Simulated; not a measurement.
# Ti6C4Al2, PBE: a self-consistent calculation at fixed positions

Program: an electronic-structure code (development build), plane waves with its own PAW datasets. The cell is disordered. It was generated, and needn't be a real material.

## Input

Lengths are in Å, energies in eV and positions fractional. Keys for the starting density, mixing and convergence are left out.

```yaml
crystal:
  lattice:
    - [5.543631, -0.060871, -0.950908]
    - [1.007898, 5.318399, 0.511697]
    - [-0.740183, -0.783556, 5.689399]
  atoms:
    - { symbol: Ti, position: [0.703725, 0.540031, 0.310121] }
    - { symbol: Ti, position: [0.076911, 0.732781, 0.657959] }
    - { symbol: C, position: [0.371556, 0.424678, 0.401529] }
    - { symbol: C, position: [0.868239, 0.712426, 0.955194] }
    - { symbol: C, position: [0.593741, 0.234506, 0.625333] }
    - { symbol: C, position: [0.407488, 0.946589, 0.780346] }
    - { symbol: Ti, position: [0.905334, 0.264039, 0.97373] }
    - { symbol: Ti, position: [0.244536, 0.837355, 0.146509] }
    - { symbol: Ti, position: [0.113136, 0.179688, 0.477535] }
    - { symbol: Ti, position: [0.367942, 0.337611, 0.93234] }
    - { symbol: Al, position: [0.569555, 0.607418, 0.694754] }
    - { symbol: Al, position: [0.65575, 0.012506, 0.323867] }
kpoints:
  mp_grid: { grid: [4, 4, 3], shift: [0.5, 0.5, 0.5] }
magnetization:
  spin_polarized: false
scf:
  occupations: { method: fermi_dirac }
  lower_state_search: "off"
hamiltonian:
  pseudopotentials: { kind: paw }
  xc: pbe
basis:
  ecutwfc: 420
```

## Result

- Free energy: -17069.3512 eV per cell, -1422.4459 eV per atom (its zero depends on the PAW datasets)
- Energy extrapolated to zero smearing: -17069.1580 eV per cell
- Valence electrons: 94
- k-points at the start of the run: 24
- Spin: not polarised

Electrons near each atom are the smooth valence density's integral over a sphere (radii in Å: Ti 1.40, C 1.06, Al 1.40). The spheres may overlap, only waves up to 11 Å⁻¹ are summed, and the values aren't ionic charges.

| Atom | Electrons |
|---|---|
| Ti 1 | 11.16 |
| Ti 2 | 11.01 |
| C 3 | 3.67 |
| C 4 | 3.51 |
| C 5 | 3.70 |
| C 6 | 3.55 |
| Ti 7 | 10.88 |
| Ti 8 | 10.94 |
| Ti 9 | 11.03 |
| Ti 10 | 11.04 |
| Al 11 | 3.07 |
| Al 12 | 2.34 |

Long-wave Fourier components of the smooth valence density, as its integral over the cell times exp(-iG·r), in electrons:

| h k l | d, Å | Re | Im |
|---|---|---|---|
| 0 0 1 | 5.540 | 3.34 | 0.23 |
| 0 1 0 | 5.370 | -7.27 | -5.98 |
| 1 0 0 | 5.326 | 7.09 | -10.9 |
| 1 0 -1 | 4.539 | -7.33 | -3.67 |
| 1 1 0 | 4.088 | 8.60 | -8.39 |
| 0 1 -1 | 3.893 | -3.45 | -5.96 |
| 0 1 1 | 3.819 | 2.10 | 0.53 |
| 1 1 -1 | 3.731 | 20.5 | 6.03 |
| 1 -1 0 | 3.535 | 3.26 | -13.4 |
| 1 0 1 | 3.388 | 1.38 | 3.59 |
| 1 -1 -1 | 3.251 | -7.26 | 7.41 |
| 1 1 1 | 2.974 | -13.5 | -2.90 |
| 1 0 -2 | 2.806 | 17.2 | 2.78 |
| 0 0 2 | 2.770 | 7.75 | 3.00 |

This state isn't known to be the ground state.
